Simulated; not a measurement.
# AsSiO4, r2SCAN: a self-consistent calculation at fixed positions

Program: an electronic-structure code (development build), plane waves with its own PAW datasets. The cell is a known structure type with other elements put in, then strained and with its atoms displaced. It was generated, and needn't be a real material.

## Input

Lengths are in Å, energies in eV and positions fractional. Keys for the starting density, mixing and convergence are left out.

```yaml
crystal:
  lattice:
    - [0.003669, 4.767423, 0.085765]
    - [4.654037, 0.003669, -0.031715]
    - [2.353159, 2.319817, -3.553889]
  atoms:
    - { symbol: As, position: [0.99108, 0.974884, 0.012608] }
    - { symbol: Si, position: [0.74634, 0.25946, 0.501327] }
    - { symbol: O, position: [0.384142, 0.298098, 0.709394] }
    - { symbol: O, position: [0.748699, 0.142281, 0.240655] }
    - { symbol: O, position: [0.860305, 0.972121, 0.720457] }
    - { symbol: O, position: [0.982819, 0.594497, 0.278624] }
kpoints:
  mp_grid: { grid: [5, 5, 5], shift: [0.5, 0.5, 0.5] }
magnetization:
  spin_polarized: false
scf:
  occupations: { method: fermi_dirac }
  lower_state_search: "off"
hamiltonian:
  pseudopotentials: { kind: paw }
  xc: r2scan
basis:
  ecutwfc: 500
```

## Result

- Free energy: -7775.5038 eV per cell, -1295.9173 eV per atom (its zero depends on the PAW datasets)
- Energy extrapolated to zero smearing: -7775.4625 eV per cell
- Valence electrons: 43
- k-points at the start of the run: 63
- Spin: not polarised

Electrons near each atom are the smooth valence density's integral over a sphere (radii in Å: As 1.40, Si 1.40, O 0.95). The spheres may overlap, only waves up to 11 Å⁻¹ are summed, and the values aren't ionic charges.

| Atom | Electrons |
|---|---|
| As 1 | 16.68 |
| Si 2 | 8.88 |
| O 3 | 5.93 |
| O 4 | 6.03 |
| O 5 | 5.99 |
| O 6 | 6.26 |

Long-wave Fourier components of the smooth valence density, as its integral over the cell times exp(-iG·r), in electrons:

| h k l | d, Å | Re | Im |
|---|---|---|---|
| 1 0 0 | 4.035 | 15.8 | 8.59 |
| 0 1 1 | 3.926 | 14.4 | 7.30 |
| 1 0 1 | 3.902 | 15.8 | -6.93 |
| 0 1 0 | 3.877 | 13.4 | -4.99 |
| 0 0 1 | 3.579 | 6.59 | -0.92 |
| 1 1 1 | 3.333 | 7.07 | 0.24 |
| 1 -1 0 | 3.326 | 9.53 | -0.62 |
| 1 -1 -1 | 2.480 | 8.69 | -11.9 |
| 1 1 0 | 2.458 | 8.70 | 13.0 |
| 1 1 2 | 2.420 | 11.4 | -11.3 |
| 1 -1 1 | 2.395 | 7.07 | 11.1 |
| 2 0 1 | 2.382 | 1.48 | -1.68 |
| 0 2 1 | 2.327 | -2.04 | 1.46 |
| 1 0 -1 | 2.165 | 3.86 | 4.73 |

This state isn't known to be the ground state.
